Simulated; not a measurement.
# As4Se6, PBE: a self-consistent calculation at fixed positions

Program: an electronic-structure code (development build), plane waves with its own PAW datasets. The cell is strained, with displaced atoms. It was generated, and needn't be a real material.

## Input

Lengths are in Å, energies in eV and positions fractional. Keys for the starting density, mixing and convergence are left out.

```yaml
crystal:
  lattice:
    - [-0.026589, 3.732043, -0.015014]
    - [6.58111, -1.913675, 0.033149]
    - [0.761621, 0.031548, -9.352062]
  atoms:
    - { symbol: As, position: [0.273786, 0.422612, 0.849127] }
    - { symbol: As, position: [0.765733, 0.593818, 0.147171] }
    - { symbol: As, position: [0.608072, 0.218249, 0.56278] }
    - { symbol: As, position: [0.351714, 0.761863, 0.42799] }
    - { symbol: Se, position: [0.057761, 0.125846, 0.739693] }
    - { symbol: Se, position: [0.947577, 0.960416, 0.276226] }
    - { symbol: Se, position: [0.793835, 0.555551, 0.660186] }
    - { symbol: Se, position: [0.137961, 0.491346, 0.343569] }
    - { symbol: Se, position: [0.426364, 0.803517, 0.98232] }
    - { symbol: Se, position: [0.652625, 0.201385, 0.025582] }
kpoints:
  mp_grid: { grid: [5, 3, 2], shift: [0.0, 0.0, 0.0] }
magnetization:
  spin_polarized: false
scf:
  occupations: { method: fermi_dirac }
  lower_state_search: "off"
hamiltonian:
  pseudopotentials: { kind: paw }
  xc: pbe
basis:
  ecutwfc: 420
```

## Result

- Free energy: -52236.7746 eV per cell, -5223.6775 eV per atom (its zero depends on the PAW datasets)
- Energy extrapolated to zero smearing: -52236.7430 eV per cell
- Valence electrons: 156
- k-points at the start of the run: 16
- Spin: not polarised

Electrons near each atom are the smooth valence density's integral over a sphere (radii in Å: As 1.40, Se 1.40). The spheres may overlap, only waves up to 11 Å⁻¹ are summed, and the values aren't ionic charges.

| Atom | Electrons |
|---|---|
| As 1 | 13.99 |
| As 2 | 13.80 |
| As 3 | 13.88 |
| As 4 | 14.37 |
| Se 5 | 15.12 |
| Se 6 | 14.88 |
| Se 7 | 15.01 |
| Se 8 | 15.47 |
| Se 9 | 14.86 |
| Se 10 | 14.82 |

Long-wave Fourier components of the smooth valence density, as its integral over the cell times exp(-iG·r), in electrons:

| h k l | d, Å | Re | Im |
|---|---|---|---|
| 0 0 1 | 9.355 | 1.10 | -0.96 |
| 0 1 0 | 6.548 | -14.2 | -1.20 |
| 0 1 1 | 5.571 | 30.6 | -4.68 |
| 0 1 -1 | 5.179 | -21.6 | 2.16 |
| 0 0 2 | 4.677 | -1.97 | 2.39 |
| 0 1 2 | 3.953 | -4.54 | 3.87 |
| 0 1 -2 | 3.674 | 14.6 | 3.30 |
| 1 -1 0 | 3.603 | -9.65 | 6.32 |
| 1 0 0 | 3.575 | 0.26 | 4.52 |
| 1 -1 -1 | 3.378 | 1.35 | -2.77 |
| 1 0 1 | 3.372 | -8.31 | -1.66 |
| 1 -1 1 | 3.347 | 6.83 | 14.0 |
| 1 0 -1 | 3.308 | -15.8 | 10.7 |
| 0 2 0 | 3.274 | 1.51 | -15.0 |

This state isn't known to be the ground state.
